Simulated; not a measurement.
# BaGa2Li2Si2, r2SCANh: a self-consistent calculation at fixed positions

Program: an electronic-structure code (development build), plane waves with its own PAW datasets. The cell is a known structure type with other elements put in, at an estimated volume. It was generated, and needn't be a real material.

## Input

Lengths are in Å, energies in eV and positions fractional. Keys for the starting density, mixing and convergence are left out.

```yaml
crystal:
  lattice:
    - [2.335916, 4.04592, 0.0]
    - [-2.335916, 4.04592, 0.0]
    - [-2.335916, 1.348637, 8.861989]
  atoms:
    - { symbol: Ba, position: [0.0, 0.0, 0.0] }
    - { symbol: Ga, position: [0.86439, 0.27122, 0.59317] }
    - { symbol: Ga, position: [0.13561, 0.72878, 0.40683] }
    - { symbol: Li, position: [0.42941, 0.14118, 0.28823] }
    - { symbol: Li, position: [0.57059, 0.85882, 0.71177] }
    - { symbol: Si, position: [0.7579, 0.4842, 0.2737] }
    - { symbol: Si, position: [0.2421, 0.5158, 0.7263] }
kpoints:
  mp_grid: { grid: [3, 3, 1], shift: [0, 0, 0] }
magnetization:
  spin_polarized: false
scf:
  occupations: { method: fermi_dirac, width: 0.0774 }
hamiltonian:
  pseudopotentials: { kind: paw }
  xc: r2scanh
basis:
  ecutwfc: 500
```

## Result

The hybrid ran on the mesh above. Its free energy and density were then corrected to a 5×5×2 mesh, by adding the change that an r2SCAN run showed between the two meshes.

- Free energy: -15233.4056 eV per cell, -2176.2008 eV per atom (its zero depends on the PAW datasets)
- Valence electrons: 50
- k-points at the start of the run: 4
- Spin: not polarised

Electrons near each atom are the smooth valence density's integral over a sphere (radii in Å: Ba 1.40, Ga 1.40, Li 1.40, Si 1.40). The spheres may overlap, only waves up to 11 Å⁻¹ are summed, and the values aren't ionic charges.

| Atom | Electrons |
|---|---|
| Ba 1 | 7.36 |
| Ga 2 | 11.77 |
| Ga 3 | 11.77 |
| Li 4 | 2.70 |
| Li 5 | 2.70 |
| Si 6 | 3.01 |
| Si 7 | 3.01 |

Long-wave Fourier components of the smooth valence density, as its integral over the cell times exp(-iG·r), in electrons:

| h k l | d, Å | Re | Im |
|---|---|---|---|
| 0 0 1 | 8.862 | -14.4 | 0.00 |
| 0 0 2 | 4.431 | 5.50 | 0.00 |
| 0 1 1 | 4.000 | 15.2 | 0.00 |
| 1 0 0 | 4.000 | 15.2 | 0.00 |
| 1 1 0 | 4.000 | 15.2 | 0.00 |
| 0 1 0 | 3.871 | 1.09 | 0.00 |
| 1 0 -1 | 3.871 | 1.08 | 0.00 |
| 1 1 1 | 3.871 | 1.08 | 0.00 |
| 0 1 2 | 3.456 | -12.3 | 0.00 |
| 1 0 1 | 3.456 | -12.3 | 0.00 |
| 1 1 -1 | 3.456 | -12.3 | 0.00 |
| 0 1 -1 | 3.220 | -1.51 | 0.00 |
| 1 0 -2 | 3.220 | -1.52 | 0.00 |
| 1 1 2 | 3.220 | -1.52 | 0.00 |

This state isn't known to be the ground state.
